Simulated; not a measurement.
# Gd2Ru3ZnSi2C2, PBE: a self-consistent calculation at fixed positions

Program: an electronic-structure code (development build), plane waves with its own PAW datasets. The cell is a crystal's, with a point defect. It was generated, and needn't be a real material.

## Input

Lengths are in Å, energies in eV and positions fractional. Keys for the starting density, mixing and convergence are left out.

```yaml
crystal:
  lattice:
    - [3.884653, -0.012254, -0.012978]
    - [1.960034, -5.570537, 0.091782]
    - [0.024251, 0.127081, -7.1961]
  atoms:
    - { symbol: Gd, position: [0.047837, 0.901756, 0.749856] }
    - { symbol: Gd, position: [0.951432, 0.09327, 0.248999] }
    - { symbol: Ru, position: [0.654705, 0.673846, 0.43856] }
    - { symbol: Ru, position: [0.337048, 0.329673, 0.939833] }
    - { symbol: Zn, position: [0.336021, 0.324698, 0.556227] }
    - { symbol: Ru, position: [0.668817, 0.670135, 0.058518] }
    - { symbol: Si, position: [0.766793, 0.463637, 0.748336] }
    - { symbol: Si, position: [0.229061, 0.54051, 0.249108] }
    - { symbol: C, position: [0.502684, 0.999612, 0.004646] }
    - { symbol: C, position: [0.498594, 0.99987, 0.502746] }
kpoints:
  mp_grid: { grid: [5, 3, 3], shift: [0.5, 0.5, 0.5] }
magnetization:
  spin_polarized: false
scf:
  occupations: { method: fermi_dirac }
  lower_state_search: "off"
hamiltonian:
  pseudopotentials: { kind: paw }
  xc: pbe
basis:
  ecutwfc: 420
```

## Result

- Free energy: -41383.2866 eV per cell, -4138.3287 eV per atom (its zero depends on the PAW datasets)
- Energy extrapolated to zero smearing: -41382.4170 eV per cell
- Valence electrons: 112
- k-points at the start of the run: 23
- Spin: not polarised

Electrons near each atom are the smooth valence density's integral over a sphere (radii in Å: Gd 1.40, Ru 1.40, Zn 1.40, Si 1.40, C 1.06). The spheres may overlap, only waves up to 11 Å⁻¹ are summed, and the values aren't ionic charges.

| Atom | Electrons |
|---|---|
| Gd 1 | 15.83 |
| Gd 2 | 15.87 |
| Ru 3 | 15.52 |
| Ru 4 | 15.47 |
| Zn 5 | 11.91 |
| Ru 6 | 15.52 |
| Si 7 | 3.68 |
| Si 8 | 3.77 |
| C 9 | 3.94 |
| C 10 | 3.91 |

Long-wave Fourier components of the smooth valence density, as its integral over the cell times exp(-iG·r), in electrons:

| h k l | d, Å | Re | Im |
|---|---|---|---|
| 0 0 1 | 7.193 | 3.26 | -1.53 |
| 0 1 0 | 5.562 | 1.89 | 3.15 |
| 0 1 -1 | 4.477 | -2.58 | -2.26 |
| 0 1 1 | 4.326 | -0.61 | -1.69 |
| 1 1 0 | 3.675 | -3.76 | -1.41 |
| 1 0 0 | 3.660 | -4.41 | 1.62 |
| 0 0 2 | 3.596 | 9.42 | 1.49 |
| 1 0 1 | 3.286 | 16.4 | -0.11 |
| 1 1 -1 | 3.279 | 15.5 | 1.49 |
| 1 1 1 | 3.266 | -17.3 | 1.85 |
| 1 0 -1 | 3.238 | -16.3 | -0.97 |
| 0 1 -2 | 3.070 | -24.4 | 1.34 |
| 0 1 2 | 2.972 | -22.8 | -0.75 |
| 0 2 0 | 2.781 | -6.86 | -0.65 |

This state isn't known to be the ground state.
